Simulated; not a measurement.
# CeAgRb2F6, r2SCAN +U: a self-consistent calculation at fixed positions

Program: an electronic-structure code (development build), plane waves with its own PAW datasets. The cell is a known structure type with other elements put in, at an estimated volume. It was generated, and needn't be a real material.

## Input

Lengths are in Å, energies in eV and positions fractional. Keys for the starting density, mixing and convergence are left out.

```yaml
crystal:
  lattice:
    - [0.0, 4.61362482, 4.61362482]
    - [4.61362482, 0.0, 4.61362482]
    - [4.61362482, 4.61362482, 0.0]
  atoms:
    - { symbol: Ce, position: [0.0, 0.0, 0.0], spin: 1.0 }
    - { symbol: Ag, position: [0.5, 0.5, 0.5] }
    - { symbol: Rb, position: [0.25, 0.25, 0.25] }
    - { symbol: Rb, position: [0.75, 0.75, 0.75] }
    - { symbol: F, position: [0.752512947, 0.247487053, 0.247487053] }
    - { symbol: F, position: [0.247487053, 0.752512947, 0.752512947] }
    - { symbol: F, position: [0.247487053, 0.752512947, 0.247487053] }
    - { symbol: F, position: [0.752512947, 0.247487053, 0.752512947] }
    - { symbol: F, position: [0.247487053, 0.247487053, 0.752512947] }
    - { symbol: F, position: [0.752512947, 0.752512947, 0.247487053] }
kpoints:
  mp_grid: { grid: [4, 4, 4], shift: [0.0, 0.0, 0.0] }
magnetization:
  spin_polarized: true
scf:
  occupations: { method: fermi_dirac }
hamiltonian:
  pseudopotentials: { kind: paw }
  xc: r2scan
  hubbard:
    projectors: all-electron-ortho-atomic
    sites: [{ species: Ce, l: f, u_eff: 5.76 }]
basis:
  ecutwfc: 500
```

## Result

- Free energy: -25621.0239 eV per cell, -2562.1024 eV per atom (its zero depends on the PAW datasets)
- Energy extrapolated to zero smearing: -25621.0239 eV per cell
- Valence electrons: 91
- k-points at the start of the run: 8
- Spin: collinear
- Total spin moment of the cell: about 1.0 μB

Electrons near each atom are the smooth valence density's integral over a sphere (radii in Å: Ce 1.40, Ag 1.40, Rb 1.40, F 0.96). The spheres may overlap, only waves up to 11 Å⁻¹ are summed, and the values aren't ionic charges. The spin moments are the program's own, from other spheres that don't overlap.

| Atom | Electrons | Spin moment, μB |
|---|---|---|
| Ce 1 | 9.39 | 0.93 |
| Ag 2 | 17.96 | 0.00 |
| Rb 3 | 7.43 | 0.00 |
| Rb 4 | 7.43 | 0.00 |
| F 5 | 6.73 | 0.00 |
| F 6 | 6.73 | 0.00 |
| F 7 | 6.73 | 0.00 |
| F 8 | 6.73 | 0.00 |
| F 9 | 6.73 | 0.00 |
| F 10 | 6.73 | 0.00 |

Eigenvalues of the Hubbard occupation matrices (spin up; spin down):

- Ce 1 4f: 0.01 0.01 0.01 0.02 0.02 0.02 1.00; 0.00 0.01 0.01 0.01 0.02 0.02 0.02

Long-wave Fourier components of the smooth valence density, as its integral over the cell times exp(-iG·r), in electrons:

| h k l | d, Å | Re | Im |
|---|---|---|---|
| 0 1 0 | 5.327 | -7.51 | 0.00 |
| 1 0 0 | 5.327 | -7.51 | 0.00 |
| 1 1 1 | 5.327 | -7.51 | 0.00 |
| 0 0 1 | 5.327 | -7.51 | 0.00 |
| 0 1 1 | 4.614 | 24.0 | 0.00 |
| 1 0 1 | 4.614 | 24.0 | 0.00 |
| 1 1 0 | 4.614 | 24.0 | 0.00 |
| 1 -1 0 | 3.262 | 16.4 | 0.00 |
| 1 2 1 | 3.262 | 16.4 | 0.00 |
| 2 1 1 | 3.262 | 16.4 | 0.00 |
| 0 1 -1 | 3.262 | 16.4 | 0.00 |
| 1 0 -1 | 3.262 | 16.4 | 0.00 |
| 1 1 2 | 3.262 | 16.4 | 0.00 |
| 0 1 2 | 2.782 | -8.13 | 0.00 |

This state isn't known to be the ground state. An open f shell has many self-consistent states, and a run often ends in a higher one.
